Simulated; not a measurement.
# Rb2Hg2F6, r2SCAN: a self-consistent calculation at fixed positions

Program: an electronic-structure code (development build), plane waves with its own PAW datasets. The cell is a slab in vacuum. It was generated, and needn't be a real material.

## Input

Lengths are in Å, energies in eV and positions fractional. Keys for the starting density, mixing and convergence are left out.

```yaml
crystal:
  lattice:
    - [4.4798, 0.0, 0.0]
    - [0.286131, 4.473834, 0.0]
    - [0.0, 0.0, 24.02892745]
  atoms:
    - { symbol: Rb, position: [0.02047, 0.0172, 0.46102427] }
    - { symbol: Rb, position: [0.109056, 0.022698, 0.6462597] }
    - { symbol: Hg, position: [0.508527, 0.513023, 0.35833662] }
    - { symbol: Hg, position: [0.515902, 0.504491, 0.550617] }
    - { symbol: F, position: [0.013746, 0.468184, 0.3537403] }
    - { symbol: F, position: [0.04102, 0.529999, 0.5533083] }
    - { symbol: F, position: [0.513119, 0.043713, 0.3600564] }
    - { symbol: F, position: [0.565467, 0.044076, 0.55156183] }
    - { symbol: F, position: [0.560389, 0.545603, 0.45147974] }
    - { symbol: F, position: [0.602463, 0.52716, 0.6452809] }
kpoints:
  mp_grid: { grid: [4, 4, 1], shift: [0.5, 0.5, 0.0] }
magnetization:
  spin_polarized: false
scf:
  occupations: { method: fermi_dirac }
  lower_state_search: "off"
hamiltonian:
  pseudopotentials: { kind: paw }
  xc: r2scan
efield:
  axis: 3
  dipole_correction: true
  amplitude: 0.15
basis:
  ecutwfc: 500
```

## Result

- Free energy: -39072.9437 eV per cell, -3907.2944 eV per atom (its zero depends on the PAW datasets)
- Energy extrapolated to zero smearing: -39072.9436 eV per cell
- Valence electrons: 100
- k-points at the start of the run: 8
- Spin: not polarised

Electrons near each atom are the smooth valence density's integral over a sphere (radii in Å: Rb 1.40, Hg 1.40, F 0.96). The spheres may overlap, only waves up to 11 Å⁻¹ are summed, and the values aren't ionic charges.

| Atom | Electrons |
|---|---|
| Rb 1 | 7.44 |
| Rb 2 | 7.43 |
| Hg 3 | 18.39 |
| Hg 4 | 18.51 |
| F 5 | 6.67 |
| F 6 | 6.71 |
| F 7 | 6.69 |
| F 8 | 6.72 |
| F 9 | 6.69 |
| F 10 | 6.67 |

Long-wave Fourier components of the smooth valence density, as its integral over the cell times exp(-iG·r), in electrons:

| h k l | d, Å | Re | Im |
|---|---|---|---|
| 0 0 1 | 24.029 | -78.1 | -7.36 |
| 0 0 2 | 12.014 | 28.5 | 5.48 |
| 0 0 3 | 8.010 | 14.3 | 7.29 |
| 0 0 4 | 6.007 | -25.3 | -23.5 |
| 0 0 5 | 4.806 | 7.51 | 32.1 |
| 0 1 0 | 4.474 | -32.2 | -0.40 |
| 1 0 0 | 4.471 | -31.5 | 5.04 |
| 0 1 1 | 4.398 | 23.9 | 7.20 |
| 0 1 -1 | 4.398 | 26.2 | -7.41 |
| 1 0 1 | 4.395 | 25.0 | 2.58 |
| 1 0 -1 | 4.395 | 24.5 | -11.6 |
| 0 1 2 | 4.193 | -7.32 | -4.60 |
| 0 1 -2 | 4.193 | -9.63 | 6.93 |
| 1 0 2 | 4.190 | -9.20 | -3.17 |

This state isn't known to be the ground state.
